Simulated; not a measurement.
# Bi2S2Te, PBE: a self-consistent calculation at fixed positions

Program: an electronic-structure code (development build), plane waves with its own PAW datasets. The cell is a known structure type with other elements put in, then strained and with its atoms displaced. It was generated, and needn't be a real material.

## Input

Lengths are in Å, energies in eV and positions fractional. Keys for the starting density, mixing and convergence are left out.

```yaml
crystal:
  lattice:
    - [4.039073, -0.000201, -0.008106]
    - [-2.019711, 3.432168, 0.052127]
    - [-2.038415, 1.273013, 9.624933]
  atoms:
    - { symbol: Bi, position: [0.372227, 0.57064, 0.176811] }
    - { symbol: Bi, position: [0.576056, 0.381558, 0.815448] }
    - { symbol: S, position: [0.171934, 0.743415, 0.661045] }
    - { symbol: S, position: [0.863516, 0.253211, 0.38654] }
    - { symbol: Te, position: [0.971001, 0.056573, 0.996486] }
kpoints:
  mp_grid: { grid: [5, 5, 2], shift: [0.0, 0.5, 0.5] }
magnetization:
  spin_polarized: false
scf:
  occupations: { method: fermi_dirac }
  lower_state_search: "off"
hamiltonian:
  pseudopotentials: { kind: paw }
  xc: pbe
basis:
  ecutwfc: 420
```

## Result

- Free energy: -33575.2406 eV per cell, -6715.0481 eV per atom (its zero depends on the PAW datasets)
- Energy extrapolated to zero smearing: -33575.2354 eV per cell
- Valence electrons: 58
- k-points at the start of the run: 25
- Spin: not polarised

Electrons near each atom are the smooth valence density's integral over a sphere (radii in Å: Bi 1.40, S 1.32, Te 1.40). The spheres may overlap, only waves up to 11 Å⁻¹ are summed, and the values aren't ionic charges.

| Atom | Electrons |
|---|---|
| Bi 1 | 12.80 |
| Bi 2 | 12.87 |
| S 3 | 5.17 |
| S 4 | 4.99 |
| Te 5 | 14.46 |

Long-wave Fourier components of the smooth valence density, as its integral over the cell times exp(-iG·r), in electrons:

| h k l | d, Å | Re | Im |
|---|---|---|---|
| 0 0 1 | 9.602 | 19.4 | 1.64 |
| 0 0 2 | 4.801 | -3.07 | 0.38 |
| 1 -1 -1 | 3.463 | -2.86 | 5.39 |
| 1 0 0 | 3.460 | -0.28 | -0.85 |
| 0 1 0 | 3.396 | -4.96 | -5.72 |
| 1 0 -1 | 3.375 | 7.51 | 1.90 |
| 1 -1 0 | 3.370 | 9.42 | 5.99 |
| 0 1 1 | 3.358 | 7.91 | -2.33 |
| 0 0 3 | 3.201 | -1.75 | -2.71 |
| 1 -1 -2 | 3.155 | -3.07 | 5.84 |
| 1 0 1 | 3.147 | -3.19 | -1.07 |
| 0 1 -1 | 3.065 | -0.64 | -4.63 |
| 0 1 2 | 2.984 | 28.5 | -1.39 |
| 1 0 -2 | 2.966 | 27.8 | 3.69 |

This state isn't known to be the ground state.
